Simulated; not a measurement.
# Pd5I2Al, PBE: a self-consistent calculation at fixed positions

Program: an electronic-structure code (development build), plane waves with its own PAW datasets. The cell is strained, with displaced atoms. It was generated, and needn't be a real material.

## Input

Lengths are in Å, energies in eV and positions fractional. Keys for the starting density, mixing and convergence are left out.

```yaml
crystal:
  lattice:
    - [0.109688, 3.923806, -0.036714]
    - [3.934155, 0.109688, 0.018617]
    - [1.976989, 2.105358, -9.31804]
  atoms:
    - { symbol: Pd, position: [7.4e-05, 0.987607, 0.988142] }
    - { symbol: I, position: [0.237424, 0.141645, 0.619482] }
    - { symbol: I, position: [0.786512, 0.776119, 0.364128] }
    - { symbol: Pd, position: [0.642668, 0.082104, 0.847682] }
    - { symbol: Pd, position: [0.167392, 0.63653, 0.815424] }
    - { symbol: Pd, position: [0.437299, 0.94113, 0.17501] }
    - { symbol: Pd, position: [0.854505, 0.438021, 0.205058] }
    - { symbol: Al, position: [0.482012, 0.530747, 0.016546] }
kpoints:
  mp_grid: { grid: [5, 5, 2], shift: [0.0, 0.5, 0.0] }
magnetization:
  spin_polarized: false
scf:
  occupations: { method: fermi_dirac }
  lower_state_search: "off"
hamiltonian:
  pseudopotentials: { kind: paw }
  xc: pbe
basis:
  ecutwfc: 420
```

## Result

- Free energy: -50425.6670 eV per cell, -6303.2084 eV per atom (its zero depends on the PAW datasets)
- Energy extrapolated to zero smearing: -50425.6062 eV per cell
- Valence electrons: 127
- k-points at the start of the run: 26
- Spin: not polarised

Electrons near each atom are the smooth valence density's integral over a sphere (radii in Å: Pd 1.40, I 1.40, Al 1.40). The spheres may overlap, only waves up to 11 Å⁻¹ are summed, and the values aren't ionic charges.

| Atom | Electrons |
|---|---|
| Pd 1 | 18.10 |
| I 2 | 15.20 |
| I 3 | 15.49 |
| Pd 4 | 17.88 |
| Pd 5 | 17.70 |
| Pd 6 | 17.75 |
| Pd 7 | 17.88 |
| Al 8 | 2.65 |

Long-wave Fourier components of the smooth valence density, as its integral over the cell times exp(-iG·r), in electrons:

| h k l | d, Å | Re | Im |
|---|---|---|---|
| 0 0 1 | 9.307 | 26.7 | -2.11 |
| 0 0 2 | 4.654 | -21.1 | 6.64 |
| 0 1 0 | 3.853 | 25.2 | 7.21 |
| 1 0 1 | 3.850 | 29.3 | 5.18 |
| 0 1 1 | 3.837 | 21.9 | 8.54 |
| 1 0 0 | 3.820 | 10.1 | 3.95 |
| 1 0 2 | 3.342 | -11.1 | 2.33 |
| 0 1 -1 | 3.335 | 0.97 | -5.24 |
| 0 1 2 | 3.304 | -2.44 | -6.05 |
| 1 0 -1 | 3.285 | -18.1 | 0.76 |
| 0 0 3 | 3.103 | -16.1 | 14.0 |
| 1 1 1 | 2.856 | -10.3 | 22.1 |
| 1 1 2 | 2.735 | -22.3 | 11.2 |
| 1 0 3 | 2.725 | 20.5 | 1.19 |

This state isn't known to be the ground state.
